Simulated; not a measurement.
# HgNa, a composed functional: a self-consistent calculation at fixed positions

Program: an electronic-structure code (development build), plane waves with its own PAW datasets. The cell is a known structure type with other elements put in, at an estimated volume. It was generated, and needn't be a real material.

## Input

Lengths are in Å, energies in eV and positions fractional. Keys for the starting density, mixing and convergence are left out.

```yaml
crystal:
  lattice:
    - [3.588893, 0.0, 0.0]
    - [0.0, 3.588893, 0.0]
    - [0.0, 0.0, 3.588893]
  atoms:
    - { symbol: Hg, position: [0.5, 0.5, 0.5] }
    - { symbol: Na, position: [0.0, 0.0, 0.0] }
kpoints:
  mp_grid: { grid: [5, 5, 5], shift: [0.5, 0.5, 0.5] }
magnetization:
  spin_polarized: false
scf:
  occupations: { method: fermi_dirac }
  lower_state_search: "off"
hamiltonian:
  pseudopotentials: { kind: paw }
  xc: { exchange: r2scan, correlation: pbesol }
basis:
  ecutwfc: 500
```

## Result

- Free energy: -15332.8903 eV per cell, -7666.4452 eV per atom (its zero depends on the PAW datasets)
- Energy extrapolated to zero smearing: -15332.8797 eV per cell
- Valence electrons: 29
- k-points at the start of the run: 10
- Spin: not polarised

Electrons near each atom are the smooth valence density's integral over a sphere (radii in Å: Hg 1.40, Na 1.40). The spheres may overlap, only waves up to 11 Å⁻¹ are summed, and the values aren't ionic charges.

| Atom | Electrons |
|---|---|
| Hg 1 | 18.58 |
| Na 2 | 8.34 |

Long-wave Fourier components of the smooth valence density, as the integral over the cell of the density times exp(-iG·r), in electrons:

| h k l | d, Å | Re | Im |
|---|---|---|---|
| 0 0 1 | 3.589 | -7.18 | 0.00 |
| 0 1 0 | 3.589 | -7.18 | 0.00 |
| 1 0 0 | 3.589 | -7.18 | 0.00 |
| 0 1 1 | 2.538 | 16.8 | 0.00 |
| 0 1 -1 | 2.538 | 16.8 | 0.00 |
| 1 0 1 | 2.538 | 16.8 | 0.00 |
| 1 0 -1 | 2.538 | 16.8 | 0.00 |
| 1 1 0 | 2.538 | 16.8 | 0.00 |
| 1 -1 0 | 2.538 | 16.8 | 0.00 |
| 1 1 1 | 2.072 | -2.69 | 0.00 |
| 1 1 -1 | 2.072 | -2.69 | 0.00 |
| 1 -1 1 | 2.072 | -2.69 | 0.00 |
| 1 -1 -1 | 2.072 | -2.69 | 0.00 |
| 0 0 2 | 1.794 | 11.3 | 0.00 |

This state isn't known to be the ground state.
